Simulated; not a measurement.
# O2ErTl, PBE with spin-orbit coupling: a self-consistent calculation at fixed positions

Program: an electronic-structure code (development build), plane waves with its own PAW datasets. The cell is a known structure type with other elements put in, at an estimated volume. It was generated, and needn't be a real material.

## Input

Lengths are in Å, energies in eV and positions fractional. Keys for the starting density, mixing and convergence are left out.

```yaml
crystal:
  lattice:
    - [3.275552, 0.0, 0.0]
    - [-1.637776, 2.836714, 0.0]
    - [-1.637776, 0.945571, 6.139686]
  atoms:
    - { symbol: O, position: [0.223, 0.777, 0.669] }
    - { symbol: O, position: [0.777, 0.223, 0.331] }
    - { symbol: Er, position: [0.5, 0.5, 0.5], spin: 3, spin_axis: [0.43384, -0.90069, -0.02303] }
    - { symbol: Tl, position: [0.0, 0.0, 0.0] }
kpoints:
  mp_grid: { grid: [6, 6, 3], shift: [0.0, 0.0, 0.0] }
magnetization:
  noncollinear: true
  spin_orbit: true
scf:
  occupations: { method: fermi_dirac }
hamiltonian:
  pseudopotentials: { kind: paw_fr }
  xc: pbe
basis:
  ecutwfc: 420
```

## Result

- Free energy: -24719.1769 eV per cell, -6179.7942 eV per atom (its zero depends on the PAW datasets)
- Energy extrapolated to zero smearing: -24719.1640 eV per cell
- Valence electrons: 47
- k-points at the start of the run: 56
- Spin: spinor wavefunctions
- Total spin moment of the cell: about (1.2, -2.4, 0.0) μB

Electrons near each atom are the smooth valence density's integral over a sphere (radii in Å: O 0.95, Er 1.40, Tl 1.40). The spheres may overlap, only waves up to 11 Å⁻¹ are summed, and the values aren't ionic charges. The spin moments are the program's own, under a smooth weight round each atom that overlaps its neighbours', so an atom can show some of a neighbour's spin and they needn't add up to the total.

| Atom | Electrons | Spin moment (x, y, z), μB |
|---|---|---|
| O 1 | 5.75 | 0.07, -0.14, 0.00 |
| O 2 | 5.75 | 0.07, -0.14, 0.00 |
| Er 3 | 20.49 | 1.12, -2.26, 0.01 |
| Tl 4 | 11.27 | 0.00, 0.00, 0.00 |

Long-wave Fourier components of the smooth valence density, as its integral over the cell times exp(-iG·r), in electrons:

| h k l | d, Å | Re | Im |
|---|---|---|---|
| 0 0 1 | 6.140 | -14.1 | 0.00 |
| 0 0 2 | 3.070 | 17.0 | 0.00 |
| 0 1 0 | 2.804 | -5.90 | 0.00 |
| 1 0 0 | 2.804 | -5.90 | 0.00 |
| 1 -1 -1 | 2.804 | -5.90 | 0.00 |
| 0 1 1 | 2.711 | 11.6 | 0.00 |
| 1 0 -1 | 2.711 | 11.6 | 0.00 |
| 1 -1 0 | 2.711 | 11.6 | 0.00 |
| 0 1 -1 | 2.415 | 23.5 | 0.00 |
| 1 0 1 | 2.415 | 23.5 | 0.00 |
| 1 -1 -2 | 2.415 | 23.5 | 0.00 |
| 0 1 2 | 2.248 | -1.48 | 0.00 |
| 1 0 -2 | 2.248 | -1.48 | 0.00 |
| 1 -1 1 | 2.248 | -1.48 | 0.00 |

This state isn't known to be the ground state. An open f shell has many self-consistent states, and a run often ends in a higher one.
